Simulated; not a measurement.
# TbSi2Ag2, a composed functional: a self-consistent calculation at fixed positions

Program: an electronic-structure code (development build), plane waves with its own PAW datasets. The cell is strained, with displaced atoms. It was generated, and needn't be a real material.

## Input

Lengths are in Å, energies in eV and positions fractional. Keys for the starting density, mixing and convergence are left out.

```yaml
crystal:
  lattice:
    - [0.052379, 4.238908, 0.017296]
    - [4.254095, 0.052379, -0.003934]
    - [2.158344, 2.123191, -5.567848]
  atoms:
    - { symbol: Tb, position: [0.960671, 0.003309, 0.007842] }
    - { symbol: Si, position: [0.393151, 0.391106, 0.207226] }
    - { symbol: Si, position: [0.615354, 0.580686, 0.779774] }
    - { symbol: Ag, position: [0.752903, 0.272162, 0.491054] }
    - { symbol: Ag, position: [0.265478, 0.735125, 0.499643] }
kpoints:
  mp_grid: { grid: [5, 5, 3], shift: [0.0, 0.5, 0.5] }
magnetization:
  spin_polarized: false
scf:
  occupations: { method: fermi_dirac, width: 0.0373 }
  lower_state_search: standard
hamiltonian:
  pseudopotentials: { kind: paw }
  xc: { exchange: r2scan, correlation: pbe }
basis:
  ecutwfc: 500
```

## Result

- Free energy: -26437.1084 eV per cell, -5287.4217 eV per atom (its zero depends on the PAW datasets)
- Energy extrapolated to zero smearing: -26437.0987 eV per cell
- Valence electrons: 65
- k-points at the start of the run: 38
- Spin: not polarised

Electrons near each atom are the smooth valence density's integral over a sphere (radii in Å: Tb 1.40, Si 1.40, Ag 1.40). The spheres may overlap, only waves up to 11 Å⁻¹ are summed, and the values aren't ionic charges.

| Atom | Electrons |
|---|---|
| Tb 1 | 16.66 |
| Si 2 | 3.39 |
| Si 3 | 3.40 |
| Ag 4 | 18.18 |
| Ag 5 | 18.17 |

Long-wave Fourier components of the smooth valence density, as its integral over the cell times exp(-iG·r), in electrons:

| h k l | d, Å | Re | Im |
|---|---|---|---|
| 0 0 1 | 5.574 | -16.2 | -1.71 |
| 0 1 1 | 3.976 | 13.5 | -1.35 |
| 1 0 0 | 3.972 | 9.17 | 3.56 |
| 0 1 0 | 3.971 | 7.07 | -0.52 |
| 1 0 1 | 3.951 | 12.3 | 2.64 |
| 1 1 1 | 3.040 | -11.8 | 3.60 |
| 1 -1 0 | 2.966 | -11.8 | 3.64 |
| 1 0 -1 | 2.805 | 11.5 | 3.13 |
| 0 1 2 | 2.801 | 10.2 | -1.22 |
| 0 1 -1 | 2.796 | 14.9 | 0.15 |
| 0 0 2 | 2.787 | 33.1 | 0.18 |
| 1 0 2 | 2.783 | 9.16 | 1.65 |
| 1 1 0 | 2.674 | 33.5 | 0.52 |
| 1 1 2 | 2.664 | 33.6 | 0.85 |

This state isn't known to be the ground state.
